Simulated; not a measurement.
# Ni4Ta2, r2SCANh: a self-consistent calculation at fixed positions

Program: an electronic-structure code (development build), plane waves with its own PAW datasets. The cell is strained, with displaced atoms. It was generated, and needn't be a real material.

## Input

Lengths are in Å, energies in eV and positions fractional. Keys for the starting density, mixing and convergence are left out.

```yaml
crystal:
  lattice:
    - [-1.53964, 1.576354, 3.898518]
    - [3.190447, -0.079144, 0.075932]
    - [-0.158288, 6.202008, -0.021896]
  atoms:
    - { symbol: Ni, position: [0.67694, 0.372793, 0.848521], spin: 2.0 }
    - { symbol: Ni, position: [0.605278, 0.305767, 0.36544], spin: 2.0 }
    - { symbol: Ni, position: [0.316349, 0.633239, 0.621979], spin: 2.0 }
    - { symbol: Ni, position: [0.293548, 0.641449, 0.171752], spin: 2.0 }
    - { symbol: Ta, position: [0.06319, 0.920166, 0.963337] }
    - { symbol: Ta, position: [0.951419, 0.008656, 0.536923] }
kpoints:
  mp_grid: { grid: [3, 4, 2], shift: [0, 0, 0] }
magnetization:
  spin_polarized: true
scf:
  occupations: { method: fermi_dirac, width: 0.0829 }
hamiltonian:
  pseudopotentials: { kind: paw }
  xc: r2scanh
basis:
  ecutwfc: 500
```

## Result

The hybrid ran on the mesh above. Its free energy and density were then corrected to a 5×6×3 mesh, by adding the change that an r2SCAN run showed between the two meshes.

- Free energy: -43260.6363 eV per cell, -7210.1061 eV per atom (its zero depends on the PAW datasets)
- Valence electrons: 98
- k-points at the start of the run: 14
- Spin: collinear, with every site's spin moment under 0.01 μB

Electrons near each atom are the smooth valence density's integral over a sphere (radii in Å: Ni 1.38, Ta 1.40). The spheres may overlap, only waves up to 11 Å⁻¹ are summed, and the values aren't ionic charges.

| Atom | Electrons |
|---|---|
| Ni 1 | 18.32 |
| Ni 2 | 18.07 |
| Ni 3 | 18.62 |
| Ni 4 | 18.02 |
| Ta 5 | 11.39 |
| Ta 6 | 11.49 |

Long-wave Fourier components of the smooth valence density, as the integral over the cell of the density times exp(-iG·r), in electrons:

| h k l | d, Å | Re | Im |
|---|---|---|---|
| 0 0 1 | 5.776 | -5.51 | 2.80 |
| 1 0 1 | 3.996 | -0.92 | 5.65 |
| 1 0 0 | 3.938 | -13.0 | -6.32 |
| 0 1 0 | 3.003 | -19.8 | 0.91 |
| 1 -1 0 | 2.905 | -12.2 | -4.98 |
| 0 0 2 | 2.888 | -1.81 | 1.39 |
| 1 0 2 | 2.878 | -25.3 | -6.54 |
| 1 -1 1 | 2.822 | 1.01 | -4.52 |
| 1 0 -1 | 2.814 | 11.8 | -4.93 |
| 0 1 1 | 2.753 | -0.56 | 3.23 |
| 0 1 -1 | 2.584 | -0.64 | 3.81 |
| 1 -1 -1 | 2.416 | -3.29 | -11.5 |
| 1 -1 2 | 2.278 | 53.3 | 0.89 |
| 0 1 2 | 2.167 | 45.8 | 2.81 |

This state isn't known to be the ground state.
